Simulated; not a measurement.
# Mn2Al2F10, r2SCAN: a self-consistent calculation at fixed positions

Program: an electronic-structure code (development build), plane waves with its own PAW datasets. The cell is a slab in vacuum. It was generated, and needn't be a real material.

## Input

Lengths are in Å, energies in eV and positions fractional. Keys for the starting density, mixing and convergence are left out.

```yaml
crystal:
  lattice:
    - [5.259657, 0.0, 0.0]
    - [-0.165655, 9.616176, 0.0]
    - [0.0, 0.0, 11.551904]
  atoms:
    - { symbol: Mn, position: [0.194149, 0.000592, 0.219895] }
    - { symbol: Mn, position: [0.207286, 0.494333, 0.222347] }
    - { symbol: Al, position: [0.712535, 0.748634, 0.135475] }
    - { symbol: Al, position: [0.424832, 0.239992, 0.017582] }
    - { symbol: F, position: [0.497915, 0.877329, 0.165438] }
    - { symbol: F, position: [0.917554, 0.361113, 0.268596] }
    - { symbol: F, position: [0.933258, 0.110301, 0.276533] }
    - { symbol: F, position: [0.509581, 0.616504, 0.171626] }
    - { symbol: F, position: [0.950198, 0.881833, 0.094732] }
    - { symbol: F, position: [0.198154, 0.380477, 0.051731] }
    - { symbol: F, position: [0.201581, 0.113336, 0.05739] }
    - { symbol: F, position: [0.954783, 0.612896, 0.103811] }
    - { symbol: F, position: [0.877606, 0.737492, 0.280708] }
    - { symbol: F, position: [0.548941, 0.249867, 0.162127] }
kpoints:
  mp_grid: { grid: [4, 2, 1], shift: [0.5, 0.0, 0.0] }
magnetization:
  spin_polarized: false
scf:
  occupations: { method: fermi_dirac, width: 0.0362 }
  lower_state_search: "off"
hamiltonian:
  pseudopotentials: { kind: paw }
  xc: r2scan
basis:
  ecutwfc: 500
```

## Result

- Free energy: -16983.9158 eV per cell, -1213.1368 eV per atom (its zero depends on the PAW datasets)
- Energy extrapolated to zero smearing: -16983.8430 eV per cell
- Valence electrons: 106
- k-points at the start of the run: 4
- Spin: not polarised

Electrons near each atom are the smooth valence density's integral over a sphere (radii in Å: Mn 1.40, Al 1.40, F 0.96). The spheres may overlap, only waves up to 11 Å⁻¹ are summed, and the values aren't ionic charges.

| Atom | Electrons |
|---|---|
| Mn 1 | 14.02 |
| Mn 2 | 13.75 |
| Al 3 | 4.25 |
| Al 4 | 3.09 |
| F 5 | 6.79 |
| F 6 | 6.59 |
| F 7 | 6.64 |
| F 8 | 6.81 |
| F 9 | 6.74 |
| F 10 | 6.71 |
| F 11 | 6.76 |
| F 12 | 6.73 |
| F 13 | 6.73 |
| F 14 | 6.71 |

Long-wave Fourier components of the smooth valence density, as the integral over the cell of the density times exp(-iG·r), in electrons:

| h k l | d, Å | Re | Im |
|---|---|---|---|
| 0 0 1 | 11.552 | 40.7 | -82.0 |
| 0 1 0 | 9.616 | 0.26 | -0.89 |
| 0 1 1 | 7.391 | 2.66 | -0.90 |
| 0 1 -1 | 7.391 | -2.13 | -1.10 |
| 0 0 2 | 5.776 | -37.5 | -43.5 |
| 1 0 0 | 5.259 | 20.4 | -19.0 |
| 0 1 2 | 4.951 | 6.01 | -3.97 |
| 0 1 -2 | 4.951 | -4.37 | -3.97 |
| 0 2 0 | 4.808 | 13.2 | -0.21 |
| 1 0 1 | 4.786 | -9.79 | -28.6 |
| 1 0 -1 | 4.786 | 13.8 | 2.00 |
| 1 -1 0 | 4.648 | 12.7 | -0.76 |
| 1 1 0 | 4.581 | -9.96 | -0.41 |
| 0 2 1 | 4.439 | 2.87 | -12.0 |

This state isn't known to be the ground state. Spin polarisation was switched off, and a magnetic state may lie much lower.
